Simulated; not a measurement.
# Pt4Ge4, r2SCAN: a self-consistent calculation at fixed positions

Program: an electronic-structure code (development build), plane waves with its own PAW datasets. The cell is strained, with displaced atoms. It was generated, and needn't be a real material.

## Input

Lengths are in Å, energies in eV and positions fractional. Keys for the starting density, mixing and convergence are left out.

```yaml
crystal:
  lattice:
    - [6.082105, 0.0019, -0.040626]
    - [0.001789, 5.630135, -0.100223]
    - [-0.024698, -0.064711, 3.625081]
  atoms:
    - { symbol: Pt, position: [0.152438, 0.987924, 0.211117] }
    - { symbol: Pt, position: [0.782653, 0.991725, 0.723665] }
    - { symbol: Pt, position: [0.667831, 0.485054, 0.757374] }
    - { symbol: Pt, position: [0.333841, 0.525905, 0.199836] }
    - { symbol: Ge, position: [0.614002, 0.185562, 0.232963] }
    - { symbol: Ge, position: [0.400886, 0.818714, 0.762467] }
    - { symbol: Ge, position: [0.106854, 0.306751, 0.74953] }
    - { symbol: Ge, position: [0.909404, 0.705241, 0.227161] }
kpoints:
  mp_grid: { grid: [3, 3, 5], shift: [0.0, 0.5, 0.0] }
magnetization:
  spin_polarized: false
scf:
  occupations: { method: methfessel_paxton, width: 0.1439 }
  lower_state_search: "off"
hamiltonian:
  pseudopotentials: { kind: paw }
  xc: r2scan
basis:
  ecutwfc: 500
```

## Result

- Free energy: -67360.3503 eV per cell, -8420.0438 eV per atom (its zero depends on the PAW datasets)
- Energy extrapolated to zero smearing: -67360.3491 eV per cell
- Valence electrons: 128
- k-points at the start of the run: 23
- Spin: not polarised

Electrons near each atom are the smooth valence density's integral over a sphere (radii in Å: Pt 1.40, Ge 1.40). The spheres may overlap, only waves up to 11 Å⁻¹ are summed, and the values aren't ionic charges.

| Atom | Electrons |
|---|---|
| Pt 1 | 17.44 |
| Pt 2 | 17.44 |
| Pt 3 | 17.31 |
| Pt 4 | 17.34 |
| Ge 5 | 13.51 |
| Ge 6 | 13.49 |
| Ge 7 | 13.14 |
| Ge 8 | 13.56 |

Long-wave Fourier components of the smooth valence density, as its integral over the cell times exp(-iG·r), in electrons:

| h k l | d, Å | Re | Im |
|---|---|---|---|
| 1 0 0 | 6.082 | -2.70 | 2.50 |
| 0 1 0 | 5.627 | 2.45 | 3.20 |
| 1 1 0 | 4.131 | 14.8 | 3.56 |
| 1 -1 0 | 4.130 | 7.69 | 2.35 |
| 0 0 1 | 3.623 | 8.96 | 0.96 |
| 1 0 -1 | 3.131 | 14.3 | -0.31 |
| 0 1 -1 | 3.097 | -6.49 | 2.65 |
| 1 0 1 | 3.094 | -16.2 | -10.9 |
| 2 0 0 | 3.041 | -14.2 | -6.97 |
| 0 1 1 | 2.998 | 0.94 | 0.81 |
| 0 2 0 | 2.814 | 12.7 | 2.75 |
| 1 1 -1 | 2.773 | -23.7 | 6.74 |
| 1 -1 1 | 2.747 | -24.7 | -3.81 |
| 1 -1 -1 | 2.701 | 26.4 | -1.30 |

This state isn't known to be the ground state.
